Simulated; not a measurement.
# Cs5SeCoO2, r2SCAN: a self-consistent calculation at fixed positions

Program: an electronic-structure code (development build), plane waves with its own PAW datasets. The cell is a known structure type with other elements put in, at an estimated volume. It was generated, and needn't be a real material.

## Input

Lengths are in Å, energies in eV and positions fractional. Keys for the starting density, mixing and convergence are left out.

```yaml
crystal:
  lattice:
    - [5.594337, 0.0, 0.0]
    - [0.0, 5.594337, 0.0]
    - [0.0, 0.0, 9.80168]
  atoms:
    - { symbol: Cs, position: [0.0, 0.0, 0.5] }
    - { symbol: Se, position: [0.5, 0.5, 0.5] }
    - { symbol: Cs, position: [0.0, 0.5, 0.2558] }
    - { symbol: Cs, position: [0.5, 0.0, 0.2558] }
    - { symbol: Cs, position: [0.0, 0.5, 0.7442] }
    - { symbol: Cs, position: [0.5, 0.0, 0.7442] }
    - { symbol: Co, position: [0.0, 0.0, 0.0] }
    - { symbol: O, position: [0.0, 0.0, 0.2187] }
    - { symbol: O, position: [0.0, 0.0, 0.7813] }
kpoints:
  mp_grid: { grid: [3, 3, 2], shift: [0.0, 0.0, 0.5] }
magnetization:
  spin_polarized: false
scf:
  occupations: { method: fermi_dirac }
  lower_state_search: "off"
hamiltonian:
  pseudopotentials: { kind: paw }
  xc: r2scan
basis:
  ecutwfc: 500
```

## Result

- Free energy: -40178.2059 eV per cell, -4464.2451 eV per atom (its zero depends on the PAW datasets)
- Energy extrapolated to zero smearing: -40178.0335 eV per cell
- Valence electrons: 90
- k-points at the start of the run: 3
- Spin: not polarised

Electrons near each atom are the smooth valence density's integral over a sphere (radii in Å: Cs 1.40, Se 1.40, Co 1.39, O 0.95). The spheres may overlap, only waves up to 11 Å⁻¹ are summed, and the values aren't ionic charges.

| Atom | Electrons |
|---|---|
| Cs 1 | 6.74 |
| Se 2 | 14.99 |
| Cs 3 | 6.73 |
| Cs 4 | 6.73 |
| Cs 5 | 6.73 |
| Cs 6 | 6.73 |
| Co 7 | 16.09 |
| O 8 | 5.57 |
| O 9 | 5.57 |

Long-wave Fourier components of the smooth valence density, as its integral over the cell times exp(-iG·r), in electrons:

| h k l | d, Å | Re | Im |
|---|---|---|---|
| 0 0 1 | 9.802 | -5.93 | 0.00 |
| 0 1 0 | 5.594 | 18.9 | 0.00 |
| 1 0 0 | 5.594 | 18.9 | 0.00 |
| 0 0 2 | 4.901 | 1.34 | 0.00 |
| 0 1 1 | 4.859 | 25.5 | 0.00 |
| 0 1 -1 | 4.859 | 25.5 | 0.00 |
| 1 0 1 | 4.859 | 25.5 | 0.00 |
| 1 0 -1 | 4.859 | 25.5 | 0.00 |
| 1 1 0 | 3.956 | 23.6 | 0.00 |
| 1 -1 0 | 3.956 | 23.6 | 0.00 |
| 0 1 2 | 3.686 | -4.01 | 0.00 |
| 0 1 -2 | 3.686 | -4.01 | 0.00 |
| 1 0 2 | 3.686 | -4.01 | 0.00 |
| 1 0 -2 | 3.686 | -4.01 | 0.00 |

This state isn't known to be the ground state.
